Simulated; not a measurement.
# Ag4Te8Ga4, a composed functional: a self-consistent calculation at fixed positions

Program: an electronic-structure code (development build), plane waves with its own PAW datasets. The cell is a slab in vacuum. It was generated, and needn't be a real material.

## Input

Lengths are in Å, energies in eV and positions fractional. Keys for the starting density, mixing and convergence are left out.

```yaml
crystal:
  lattice:
    - [7.497705, 0.0, 0.0]
    - [2.660717, -5.734393, 0.0]
    - [0.0, 0.0, 27.18622831]
  atoms:
    - { symbol: Ag, position: [0.892059, 0.076787, 0.36929579] }
    - { symbol: Ag, position: [0.443043, 0.333775, 0.57546239] }
    - { symbol: Ag, position: [0.272075, 0.339212, 0.42291089] }
    - { symbol: Ag, position: [0.85291, 0.573046, 0.63914561] }
    - { symbol: Te, position: [0.567584, 0.482454, 0.40406574] }
    - { symbol: Te, position: [0.169205, 0.668497, 0.60641053] }
    - { symbol: Te, position: [0.164162, 0.158506, 0.33919432] }
    - { symbol: Te, position: [0.76709, 0.315788, 0.54879904] }
    - { symbol: Te, position: [0.347403, 0.070116, 0.51336035] }
    - { symbol: Te, position: [0.79962, 0.873775, 0.3126583] }
    - { symbol: Te, position: [0.956264, 0.794458, 0.45795745] }
    - { symbol: Te, position: [0.518624, 0.002511, 0.66007623] }
    - { symbol: Ga, position: [0.654961, 0.682301, 0.47426934] }
    - { symbol: Ga, position: [0.241236, 0.84111, 0.6873417] }
    - { symbol: Ga, position: [0.471283, 0.758493, 0.31735715] }
    - { symbol: Ga, position: [0.055541, 0.986436, 0.5298021] }
kpoints:
  mp_grid: { grid: [3, 3, 1], shift: [0.5, 0.5, 0.0] }
magnetization:
  spin_polarized: false
scf:
  occupations: { method: cold, width: 0.1693 }
  lower_state_search: "off"
hamiltonian:
  pseudopotentials: { kind: paw }
  xc: { exchange: r2scan, correlation: pbesol }
efield:
  axis: 3
  dipole_correction: true
basis:
  ecutwfc: 500
```

## Result

- Free energy: -101663.0623 eV per cell, -6353.9414 eV per atom (its zero depends on the PAW datasets)
- Energy extrapolated to zero smearing: -101663.0645 eV per cell
- Valence electrons: 256
- k-points at the start of the run: 5
- Spin: not polarised

Electrons near each atom are the smooth valence density's integral over a sphere (radii in Å: Ag 1.40, Te 1.40, Ga 1.40). The spheres may overlap, only waves up to 11 Å⁻¹ are summed, and the values aren't ionic charges.

| Atom | Electrons |
|---|---|
| Ag 1 | 18.41 |
| Ag 2 | 18.35 |
| Ag 3 | 17.97 |
| Ag 4 | 17.88 |
| Te 5 | 14.16 |
| Te 6 | 14.29 |
| Te 7 | 14.17 |
| Te 8 | 14.31 |
| Te 9 | 14.19 |
| Te 10 | 14.19 |
| Te 11 | 14.17 |
| Te 12 | 14.04 |
| Ga 13 | 11.87 |
| Ga 14 | 11.68 |
| Ga 15 | 11.67 |
| Ga 16 | 12.28 |

Long-wave Fourier components of the smooth valence density, as its integral over the cell times exp(-iG·r), in electrons:

| h k l | d, Å | Re | Im |
|---|---|---|---|
| 0 0 1 | 27.186 | -189 | -10.9 |
| 0 0 2 | 13.593 | 49.3 | 6.96 |
| 0 0 3 | 9.062 | 46.1 | 7.27 |
| 1 0 0 | 6.801 | -2.68 | -3.86 |
| 0 0 4 | 6.797 | -44.7 | -14.5 |
| 1 0 1 | 6.598 | 14.4 | -4.53 |
| 1 0 -1 | 6.598 | -11.2 | 12.0 |
| 1 0 2 | 6.082 | -10.0 | 6.27 |
| 1 0 -2 | 6.082 | 8.79 | -13.5 |
| 0 1 0 | 5.734 | 17.0 | 6.59 |
| 1 1 0 | 5.731 | 1.95 | 2.60 |
| 0 1 1 | 5.611 | -12.9 | -9.79 |
| 0 1 -1 | 5.611 | 6.10 | 21.3 |
| 1 1 1 | 5.608 | -9.45 | -13.1 |

This state isn't known to be the ground state.
